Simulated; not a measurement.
# Sc2Te8, a composed functional: a self-consistent calculation at fixed positions

Program: an electronic-structure code (development build), plane waves with its own PAW datasets. The cell is a known structure type with other elements put in, at an estimated volume. It was generated, and needn't be a real material.

## Input

Lengths are in Å, energies in eV and positions fractional. Keys for the starting density, mixing and convergence are left out.

```yaml
crystal:
  lattice:
    - [6.602409, 0.0, 0.0]
    - [0.0, 6.602409, 0.0]
    - [0.0, 0.0, 6.946811]
  atoms:
    - { symbol: Sc, position: [0.0, 0.0, 0.25] }
    - { symbol: Sc, position: [0.0, 0.0, 0.75] }
    - { symbol: Te, position: [0.2359, 0.0921, 0.0] }
    - { symbol: Te, position: [0.9079, 0.2359, 0.0] }
    - { symbol: Te, position: [0.7641, 0.9079, 0.0] }
    - { symbol: Te, position: [0.0921, 0.7641, 0.0] }
    - { symbol: Te, position: [0.2359, 0.9079, 0.5] }
    - { symbol: Te, position: [0.9079, 0.7641, 0.5] }
    - { symbol: Te, position: [0.7641, 0.0921, 0.5] }
    - { symbol: Te, position: [0.0921, 0.2359, 0.5] }
kpoints:
  mp_grid: { grid: [3, 3, 3], shift: [0.5, 0.5, 0.5] }
magnetization:
  spin_polarized: false
scf:
  occupations: { method: cold, width: 0.0764 }
  lower_state_search: "off"
hamiltonian:
  pseudopotentials: { kind: paw }
  xc: { exchange: r2scan, correlation: pbe }
basis:
  ecutwfc: 500
```

## Result

- Free energy: -60209.0523 eV per cell, -6020.9052 eV per atom (its zero depends on the PAW datasets)
- Energy extrapolated to zero smearing: -60209.0489 eV per cell
- Valence electrons: 150
- k-points at the start of the run: 6
- Spin: not polarised

Electrons near each atom are the smooth valence density's integral over a sphere (radii in Å: Sc 1.40, Te 1.40). The spheres may overlap, only waves up to 11 Å⁻¹ are summed, and the values aren't ionic charges.

| Atom | Electrons |
|---|---|
| Sc 1 | 11.67 |
| Sc 2 | 11.67 |
| Te 3 | 14.90 |
| Te 4 | 14.90 |
| Te 5 | 14.90 |
| Te 6 | 14.90 |
| Te 7 | 14.90 |
| Te 8 | 14.90 |
| Te 9 | 14.90 |
| Te 10 | 14.90 |

Long-wave Fourier components of the smooth valence density, as its integral over the cell times exp(-iG·r), in electrons:

| h k l | d, Å | Re | Im |
|---|---|---|---|
| 0 1 0 | 6.602 | 71.4 | 0.00 |
| 1 0 0 | 6.602 | 71.4 | 0.00 |
| 1 1 0 | 4.669 | 24.7 | 0.00 |
| 1 -1 0 | 4.669 | 24.7 | 0.00 |
| 0 0 2 | 3.473 | 69.4 | 0.00 |
| 0 2 0 | 3.301 | -9.50 | 0.00 |
| 2 0 0 | 3.301 | -9.50 | 0.00 |
| 0 1 2 | 3.074 | 22.1 | 0.00 |
| 0 1 -2 | 3.074 | 22.1 | 0.00 |
| 1 0 2 | 3.074 | 22.1 | 0.00 |
| 1 0 -2 | 3.074 | 22.1 | 0.00 |
| 1 2 0 | 2.953 | -16.3 | 0.00 |
| 1 -2 0 | 2.953 | -16.3 | 0.00 |
| 2 1 0 | 2.953 | -16.3 | 0.00 |

This state isn't known to be the ground state.
